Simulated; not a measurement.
# EuF2, r2SCAN: a self-consistent calculation at fixed positions

Program: an electronic-structure code (development build), plane waves with its own PAW datasets. The cell matches entry 1010395 of the Crystallography Open Database, at 0.964 times its volume per atom.

## Input

Lengths are in Å, energies in eV and positions fractional. Keys for the starting density, mixing and convergence are left out.

```yaml
crystal:
  lattice:
    - [0.0, 2.8624041, 2.8624041]
    - [2.8624041, 0.0, 2.8624041]
    - [2.8624041, 2.8624041, 0.0]
  atoms:
    - { symbol: Eu, position: [0.0, 0.0, 0.0] }
    - { symbol: F, position: [0.25, 0.25, 0.25] }
    - { symbol: F, position: [0.75, 0.75, 0.75] }
kpoints:
  mp_grid: { grid: [5, 5, 5], shift: [0.0, 0.0, 0.0] }
magnetization:
  spin_polarized: false
scf:
  occupations: { method: fermi_dirac, width: 0.0434 }
  lower_state_search: standard
hamiltonian:
  pseudopotentials: { kind: paw }
  xc: r2scan
basis:
  ecutwfc: 500
```

## Result

- Free energy: -10398.3124 eV per cell, -3466.1041 eV per atom (its zero depends on the PAW datasets)
- Energy extrapolated to zero smearing: -10398.2898 eV per cell
- Valence electrons: 31
- k-points at the start of the run: 63 (the crystal's symmetry wasn't imposed)
- Spin: not polarised

Electrons near each atom are the smooth valence density's integral over a sphere (radii in Å: Eu 1.40, F 0.96). The spheres may overlap, only waves up to 11 Å⁻¹ are summed, and the values aren't ionic charges.

| Atom | Electrons |
|---|---|
| Eu 1 | 14.81 |
| F 2 | 6.76 |
| F 3 | 6.76 |

Long-wave Fourier components of the smooth valence density, as its integral over the cell times exp(-iG·r), in electrons:

| h k l | d, Å | Re | Im |
|---|---|---|---|
| 0 0 1 | 3.305 | 10.6 | 0.00 |
| 0 1 0 | 3.305 | 10.6 | 0.00 |
| 1 0 0 | 3.305 | 10.6 | 0.00 |
| 1 1 1 | 3.305 | 10.6 | 0.00 |
| 0 1 1 | 2.862 | -1.41 | 0.00 |
| 1 0 1 | 2.862 | -1.41 | 0.00 |
| 1 1 0 | 2.862 | -1.41 | 0.00 |
| 0 1 -1 | 2.024 | 14.3 | 0.00 |
| 1 0 -1 | 2.024 | 14.3 | 0.00 |
| 1 1 2 | 2.024 | 14.3 | 0.00 |
| 1 2 1 | 2.024 | 14.3 | 0.00 |
| 1 -1 0 | 2.024 | 14.3 | 0.00 |
| 2 1 1 | 2.024 | 14.3 | 0.00 |
| 0 1 2 | 1.726 | 4.59 | 0.00 |

This state isn't known to be the ground state.
